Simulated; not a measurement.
# I4C2H4, r2SCAN: a self-consistent calculation at fixed positions

Program: an electronic-structure code (development build), plane waves with its own PAW datasets. The cell is strained, with displaced atoms. It was generated, and needn't be a real material.

## Input

Lengths are in Å, energies in eV and positions fractional. Keys for the starting density, mixing and convergence are left out.

```yaml
crystal:
  lattice:
    - [-0.014562, -6.444118, 2.3383]
    - [3.624175, 0.011797, 2.348115]
    - [-3.626848, 0.004039, 7.048478]
  atoms:
    - { symbol: I, position: [0.727057, 0.709064, 0.689985] }
    - { symbol: I, position: [0.727504, 0.199488, 0.197538] }
    - { symbol: I, position: [0.274373, 0.051442, 0.056727] }
    - { symbol: I, position: [0.271702, 0.548191, 0.55841] }
    - { symbol: C, position: [0.994617, 0.489555, 0.505666] }
    - { symbol: C, position: [0.004873, 0.001886, 0.996687] }
    - { symbol: H, position: [0.002606, 0.607266, 0.370541] }
    - { symbol: H, position: [0.007774, 0.099703, 0.883391] }
    - { symbol: H, position: [0.000948, 0.25747, 0.495733] }
    - { symbol: H, position: [0.998447, 0.772995, 0.984938] }
kpoints:
  mp_grid: { grid: [3, 4, 3], shift: [0.0, 0.5, 0.0] }
magnetization:
  spin_polarized: false
scf:
  occupations: { method: fermi_dirac, width: 0.0553 }
  lower_state_search: "off"
hamiltonian:
  pseudopotentials: { kind: paw }
  xc: r2scan
basis:
  ecutwfc: 500
```

## Result

- Free energy: -30677.6991 eV per cell, -3067.7699 eV per atom (its zero depends on the PAW datasets)
- Energy extrapolated to zero smearing: -30677.6991 eV per cell
- Valence electrons: 80
- k-points at the start of the run: 18
- Spin: not polarised

Electrons near each atom are the smooth valence density's integral over a sphere (radii in Å: I 1.40, C 1.06, H 0.66). The spheres may overlap, only waves up to 11 Å⁻¹ are summed, and the values aren't ionic charges.

| Atom | Electrons |
|---|---|
| I 1 | 15.14 |
| I 2 | 15.10 |
| I 3 | 15.15 |
| I 4 | 15.13 |
| C 5 | 4.26 |
| C 6 | 4.42 |
| H 7 | 0.83 |
| H 8 | 1.08 |
| H 9 | 0.99 |
| H 10 | 0.98 |

Long-wave Fourier components of the smooth valence density, as its integral over the cell times exp(-iG·r), in electrons:

| h k l | d, Å | Re | Im |
|---|---|---|---|
| 0 0 1 | 7.544 | -0.57 | 0.10 |
| 1 0 0 | 6.448 | 1.96 | -0.04 |
| 1 0 1 | 5.811 | 0.35 | -0.62 |
| 1 0 -1 | 4.318 | -0.44 | -1.02 |
| 0 1 0 | 4.242 | 0.76 | -0.24 |
| 1 1 0 | 3.835 | -0.58 | 0.42 |
| 0 1 1 | 3.775 | 6.54 | -27.4 |
| 0 0 2 | 3.772 | 6.80 | -29.7 |
| 1 0 2 | 3.771 | 6.76 | -29.5 |
| 1 1 1 | 3.764 | 6.46 | -31.4 |
| 0 1 -1 | 3.625 | 52.0 | -0.21 |
| 2 0 1 | 3.338 | 0.72 | 0.36 |
| 1 -1 0 | 3.310 | 0.29 | 0.71 |
| 2 0 0 | 3.224 | -33.8 | 0.05 |

This state isn't known to be the ground state.
